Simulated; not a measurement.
# Si2C2, PBE: a self-consistent calculation at fixed positions

Program: an electronic-structure code (development build), plane waves with its own PAW datasets. The cell is strained, with displaced atoms. It was generated, and needn't be a real material.

## Input

Lengths are in Å, energies in eV and positions fractional. Keys for the starting density, mixing and convergence are left out.

```yaml
crystal:
  lattice:
    - [1.51069, 2.632009, -0.015692]
    - [-1.536601, 2.646969, -0.038181]
    - [0.036906, -0.051044, 4.984065]
  atoms:
    - { symbol: Si, position: [0.332012, 0.311338, 0.012556] }
    - { symbol: Si, position: [0.674527, 0.667037, 0.500274] }
    - { symbol: C, position: [0.323507, 0.326003, 0.377284] }
    - { symbol: C, position: [0.701799, 0.651413, 0.88624] }
kpoints:
  mp_grid: { grid: [7, 7, 4], shift: [0.5, 0.5, 0.0] }
magnetization:
  spin_polarized: false
scf:
  occupations: { method: fermi_dirac }
  lower_state_search: "off"
hamiltonian:
  pseudopotentials: { kind: paw }
  xc: pbe
basis:
  ecutwfc: 420
```

## Result

- Free energy: -1773.9846 eV per cell, -443.4962 eV per atom (its zero depends on the PAW datasets)
- Energy extrapolated to zero smearing: -1773.9846 eV per cell
- Valence electrons: 16
- k-points at the start of the run: 99
- Spin: not polarised

Electrons near each atom are the smooth valence density's integral over a sphere (radii in Å: Si 1.40, C 1.06). The spheres may overlap, only waves up to 11 Å⁻¹ are summed, and the values aren't ionic charges.

| Atom | Electrons |
|---|---|
| Si 1 | 4.78 |
| Si 2 | 4.59 |
| C 3 | 4.37 |
| C 4 | 4.29 |

Long-wave Fourier components of the smooth valence density, as its integral over the cell times exp(-iG·r), in electrons:

| h k l | d, Å | Re | Im |
|---|---|---|---|
| 0 0 1 | 4.983 | 0.14 | -0.32 |
| 0 1 0 | 2.650 | -2.96 | -0.22 |
| 1 1 0 | 2.639 | -3.48 | 0.01 |
| 1 0 0 | 2.628 | -2.29 | 0.13 |
| 0 0 2 | 2.491 | 1.43 | 4.01 |
| 0 1 -1 | 2.362 | 2.05 | 1.69 |
| 1 1 -1 | 2.352 | -2.13 | -1.58 |
| 1 0 1 | 2.327 | -2.14 | 2.05 |
| 1 0 -1 | 2.322 | 2.46 | 1.57 |
| 0 1 1 | 2.318 | -2.25 | 1.51 |
| 1 1 1 | 2.313 | 1.88 | -1.45 |
| 0 1 -2 | 1.836 | -0.19 | 1.13 |
| 1 1 -2 | 1.830 | -0.08 | 1.09 |
| 1 0 2 | 1.810 | -0.04 | -0.53 |

This state isn't known to be the ground state.
